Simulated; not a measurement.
# Hg2La2Cs2Se6, r2SCAN: a self-consistent calculation at fixed positions

Program: an electronic-structure code (development build), plane waves with its own PAW datasets. The cell is strained, with displaced atoms. It was generated, and needn't be a real material.

## Input

Lengths are in Å, energies in eV and positions fractional. Keys for the starting density, mixing and convergence are left out.

```yaml
crystal:
  lattice:
    - [4.39231, -0.009958, -0.020415]
    - [2.213952, -7.853218, -0.019724]
    - [0.052916, -0.013802, -11.475834]
  atoms:
    - { symbol: Hg, position: [0.452726, 0.088975, 0.741872] }
    - { symbol: Hg, position: [0.554854, 0.898735, 0.240019] }
    - { symbol: La, position: [0.022301, 0.998175, 0.004007] }
    - { symbol: La, position: [0.986965, 0.992772, 0.498492] }
    - { symbol: Cs, position: [0.758051, 0.523361, 0.743147] }
    - { symbol: Cs, position: [0.252894, 0.487489, 0.259071] }
    - { symbol: Se, position: [0.397134, 0.236644, 0.937887] }
    - { symbol: Se, position: [0.598711, 0.748901, 0.434289] }
    - { symbol: Se, position: [0.619149, 0.761622, 0.043098] }
    - { symbol: Se, position: [0.374363, 0.255649, 0.544916] }
    - { symbol: Se, position: [0.046406, 0.871074, 0.749306] }
    - { symbol: Se, position: [0.977946, 0.126015, 0.237969] }
kpoints:
  mp_grid: { grid: [4, 3, 2], shift: [0.0, 0.0, 0.5] }
magnetization:
  spin_polarized: false
scf:
  occupations: { method: fermi_dirac, width: 0.1061 }
  lower_state_search: "off"
hamiltonian:
  pseudopotentials: { kind: paw }
  xc: r2scan
basis:
  ecutwfc: 500
```

## Result

- Free energy: -84443.3060 eV per cell, -7036.9422 eV per atom (its zero depends on the PAW datasets)
- Energy extrapolated to zero smearing: -84443.3060 eV per cell
- Valence electrons: 176
- k-points at the start of the run: 12
- Spin: not polarised

Electrons near each atom are the smooth valence density's integral over a sphere (radii in Å: Hg 1.40, La 1.40, Cs 1.40, Se 1.40). The spheres may overlap, only waves up to 11 Å⁻¹ are summed, and the values aren't ionic charges.

| Atom | Electrons |
|---|---|
| Hg 1 | 18.65 |
| Hg 2 | 18.69 |
| La 3 | 8.19 |
| La 4 | 8.13 |
| Cs 5 | 6.68 |
| Cs 6 | 6.69 |
| Se 7 | 15.13 |
| Se 8 | 15.14 |
| Se 9 | 15.17 |
| Se 10 | 15.07 |
| Se 11 | 15.09 |
| Se 12 | 15.10 |

Long-wave Fourier components of the smooth valence density, as its integral over the cell times exp(-iG·r), in electrons:

| h k l | d, Å | Re | Im |
|---|---|---|---|
| 0 0 1 | 11.475 | 0.73 | -0.42 |
| 0 1 0 | 7.848 | 56.7 | 2.35 |
| 0 1 1 | 6.485 | 21.3 | 1.68 |
| 0 1 -1 | 6.471 | -12.6 | 0.79 |
| 0 0 2 | 5.738 | -15.3 | -0.72 |
| 0 1 2 | 4.637 | -21.4 | -5.99 |
| 0 1 -2 | 4.627 | -18.1 | 2.87 |
| 1 1 0 | 4.235 | -31.9 | -2.16 |
| 1 0 0 | 4.225 | -31.3 | -2.29 |
| 1 1 1 | 3.985 | -27.0 | -1.81 |
| 1 0 1 | 3.975 | 16.8 | 2.40 |
| 1 1 -1 | 3.961 | 24.7 | -1.38 |
| 1 0 -1 | 3.954 | -15.9 | 2.83 |
| 0 2 0 | 3.924 | -19.9 | 1.32 |

This state isn't known to be the ground state.
